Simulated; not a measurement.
# Ag2Y2, r2SCAN: a self-consistent calculation at fixed positions

Program: an electronic-structure code (development build), plane waves with its own PAW datasets. The cell is a slab in vacuum. It was generated, and needn't be a real material.

## Input

Lengths are in Å, energies in eV and positions fractional. Keys for the starting density, mixing and convergence are left out.

```yaml
crystal:
  lattice:
    - [5.10064, 0.0, 0.0]
    - [0.096041, 3.610887, 0.0]
    - [0.0, 0.0, 19.76107224]
  atoms:
    - { symbol: Ag, position: [0.761135, 0.984959, 0.4301386] }
    - { symbol: Ag, position: [0.27665, 0.029589, 0.5698614] }
    - { symbol: "Y", position: [0.253969, 0.478847, 0.43026184] }
    - { symbol: "Y", position: [0.772513, 0.515979, 0.55639594] }
kpoints:
  mp_grid: { grid: [4, 5, 1], shift: [0.0, 0.5, 0.0] }
magnetization:
  spin_polarized: false
scf:
  occupations: { method: gaussian, width: 0.0958 }
  lower_state_search: "off"
hamiltonian:
  pseudopotentials: { kind: paw }
  xc: r2scan
efield:
  axis: 3
  dipole_correction: true
basis:
  ecutwfc: 500
```

## Result

- Free energy: -22925.9791 eV per cell, -5731.4948 eV per atom (its zero depends on the PAW datasets)
- Energy extrapolated to zero smearing: -22925.9733 eV per cell
- Valence electrons: 60
- k-points at the start of the run: 11
- Spin: not polarised

Electrons near each atom are the smooth valence density's integral over a sphere (radii in Å: Ag 1.40, Y 1.40). The spheres may overlap, only waves up to 11 Å⁻¹ are summed, and the values aren't ionic charges.

| Atom | Electrons |
|---|---|
| Ag 1 | 18.10 |
| Ag 2 | 18.05 |
| Y 3 | 8.72 |
| Y 4 | 8.74 |

Long-wave Fourier components of the smooth valence density, as the integral over the cell of the density times exp(-iG·r), in electrons:

| h k l | d, Å | Re | Im |
|---|---|---|---|
| 0 0 1 | 19.761 | -53.9 | -0.83 |
| 0 0 2 | 9.880 | 37.4 | 1.18 |
| 0 0 3 | 6.587 | -15.6 | -0.86 |
| 1 0 0 | 5.099 | -0.66 | 0.14 |
| 0 0 4 | 4.940 | -5.94 | 0.00 |
| 1 0 1 | 4.937 | 8.39 | -1.55 |
| 1 0 -1 | 4.937 | -7.28 | 0.82 |
| 1 0 2 | 4.531 | -14.0 | 3.00 |
| 1 0 -2 | 4.531 | 13.4 | -1.13 |
| 1 0 3 | 4.032 | 16.3 | -4.03 |
| 1 0 -3 | 4.032 | -16.4 | 0.86 |
| 0 0 5 | 3.952 | 22.5 | 1.10 |
| 0 1 0 | 3.611 | 16.0 | -1.49 |
| 0 1 1 | 3.552 | -13.0 | 1.68 |

This state isn't known to be the ground state.
